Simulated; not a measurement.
# Pt4In2Sr4, r2SCAN: a self-consistent calculation at fixed positions

Program: an electronic-structure code (development build), plane waves with its own PAW datasets. The cell is a known structure type with other elements put in, at an estimated volume, with no exact symmetry. It was generated, and needn't be a real material.

## Input

Lengths are in Å, energies in eV and positions fractional. Keys for the starting density, mixing and convergence are left out.

```yaml
crystal:
  lattice:
    - [4.9417384, 2.94985466, -0.08182624]
    - [5.00151316, -3.05232107, 0.12366948]
    - [1.79898294, 0.25847618, -7.9375492]
  atoms:
    - { symbol: Pt, position: [0.28227, 0.997043, 0.976949] }
    - { symbol: Pt, position: [0.980832, 0.658881, 0.497394] }
    - { symbol: Pt, position: [0.709421, 0.96343, 0.017532] }
    - { symbol: Pt, position: [0.108353, 0.262281, 0.457533] }
    - { symbol: In, position: [0.081462, 0.854926, 0.751803] }
    - { symbol: In, position: [0.857054, 0.098957, 0.283536] }
    - { symbol: Sr, position: [0.468703, 0.246506, 0.60344] }
    - { symbol: Sr, position: [0.823495, 0.480975, 0.854597] }
    - { symbol: Sr, position: [0.531214, 0.75684, 0.343641] }
    - { symbol: Sr, position: [0.184901, 0.466936, 0.143493] }
kpoints:
  mp_grid: { grid: [4, 4, 3], shift: [0.0, 0.0, 0.5] }
magnetization:
  spin_polarized: false
scf:
  occupations: { method: fermi_dirac }
  lower_state_search: "off"
hamiltonian:
  pseudopotentials: { kind: paw }
  xc: r2scan
basis:
  ecutwfc: 500
```

## Result

- Free energy: -75595.1390 eV per cell, -7559.5139 eV per atom (its zero depends on the PAW datasets)
- Energy extrapolated to zero smearing: -75595.0687 eV per cell
- Valence electrons: 138
- k-points at the start of the run: 26
- Spin: not polarised

Electrons near each atom are the smooth valence density's integral over a sphere (radii in Å: Pt 1.40, In 1.40, Sr 1.40). The spheres may overlap, only waves up to 11 Å⁻¹ are summed, and the values aren't ionic charges.

| Atom | Electrons |
|---|---|
| Pt 1 | 17.07 |
| Pt 2 | 17.59 |
| Pt 3 | 17.17 |
| Pt 4 | 17.65 |
| In 5 | 11.61 |
| In 6 | 11.62 |
| Sr 7 | 8.26 |
| Sr 8 | 8.13 |
| Sr 9 | 8.19 |
| Sr 10 | 8.21 |

Long-wave Fourier components of the smooth valence density, as its integral over the cell times exp(-iG·r), in electrons:

| h k l | d, Å | Re | Im |
|---|---|---|---|
| 0 0 1 | 7.931 | -3.07 | -5.78 |
| 0 1 0 | 5.179 | 21.8 | 1.19 |
| 1 0 0 | 5.019 | 27.3 | -4.97 |
| 1 1 0 | 4.851 | -19.6 | 5.21 |
| 1 0 1 | 4.612 | -14.3 | 6.63 |
| 1 1 1 | 4.610 | 5.39 | -0.35 |
| 0 1 1 | 4.454 | 19.0 | 5.66 |
| 0 1 -1 | 4.227 | 33.7 | 7.72 |
| 0 0 2 | 3.966 | 29.4 | 11.9 |
| 1 0 -1 | 3.948 | -25.1 | 3.93 |
| 1 1 -1 | 3.787 | 5.73 | -8.59 |
| 1 1 2 | 3.463 | -8.58 | -0.10 |
| 1 0 2 | 3.407 | -1.72 | 0.17 |
| 0 1 2 | 3.239 | 4.68 | 0.65 |

This state isn't known to be the ground state.
